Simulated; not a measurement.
# Na2Yb2Se4, PBE: a self-consistent calculation at fixed positions

Program: an electronic-structure code (development build), plane waves with its own PAW datasets. The cell is disordered. It was generated, and needn't be a real material.

## Input

Lengths are in Å, energies in eV and positions fractional. Keys for the starting density, mixing and convergence are left out.

```yaml
crystal:
  lattice:
    - [5.130318, 0.919399, -1.403503]
    - [-0.691461, 8.426028, -0.012726]
    - [-0.181634, 0.023131, 5.147174]
  atoms:
    - { symbol: Na, position: [0.760319, 0.611898, 0.143463] }
    - { symbol: Na, position: [0.717065, 0.247813, 0.420301] }
    - { symbol: Yb, position: [0.338654, 0.120388, 0.80514] }
    - { symbol: Yb, position: [0.836005, 0.865127, 0.664295] }
    - { symbol: Se, position: [0.146937, 0.330957, 0.211771] }
    - { symbol: Se, position: [0.318548, 0.717781, 0.35449] }
    - { symbol: Se, position: [0.209473, 0.48617, 0.676303] }
    - { symbol: Se, position: [0.058467, 0.006208, 0.231238] }
kpoints:
  mp_grid: { grid: [4, 2, 4], shift: [0.5, 0.0, 0.5] }
magnetization:
  spin_polarized: false
scf:
  occupations: { method: fermi_dirac, width: 0.0168 }
  lower_state_search: "off"
hamiltonian:
  pseudopotentials: { kind: paw }
  xc: pbe
basis:
  ecutwfc: 420
```

## Result

- Free energy: -52442.9092 eV per cell, -6555.3636 eV per atom (its zero depends on the PAW datasets)
- Energy extrapolated to zero smearing: -52442.9061 eV per cell
- Valence electrons: 130
- k-points at the start of the run: 16
- Spin: not polarised

Electrons near each atom are the smooth valence density's integral over a sphere (radii in Å: Na 1.40, Yb 1.40, Se 1.40). The spheres may overlap, only waves up to 11 Å⁻¹ are summed, and the values aren't ionic charges.

| Atom | Electrons |
|---|---|
| Na 1 | 8.24 |
| Na 2 | 8.29 |
| Yb 3 | 22.01 |
| Yb 4 | 22.00 |
| Se 5 | 14.92 |
| Se 6 | 14.89 |
| Se 7 | 14.85 |
| Se 8 | 14.95 |

Long-wave Fourier components of the smooth valence density, as its integral over the cell times exp(-iG·r), in electrons:

| h k l | d, Å | Re | Im |
|---|---|---|---|
| 0 1 0 | 8.413 | 14.5 | -1.91 |
| 1 0 0 | 5.136 | 17.6 | -26.4 |
| 0 0 1 | 4.922 | -15.1 | 1.24 |
| 1 1 0 | 4.590 | -15.4 | 12.5 |
| 0 1 1 | 4.314 | 1.77 | -0.14 |
| 1 0 -1 | 4.230 | 0.58 | 7.05 |
| 0 2 0 | 4.207 | -0.48 | -0.53 |
| 1 -1 0 | 4.204 | 24.7 | 5.58 |
| 0 1 -1 | 4.186 | 2.02 | -24.6 |
| 1 1 -1 | 3.860 | 13.9 | 14.1 |
| 1 -1 -1 | 3.704 | -0.41 | -26.2 |
| 1 2 0 | 3.424 | -2.96 | 16.6 |
| 0 2 1 | 3.254 | 8.81 | 0.07 |
| 0 2 -1 | 3.145 | 10.0 | -28.6 |

This state isn't known to be the ground state.
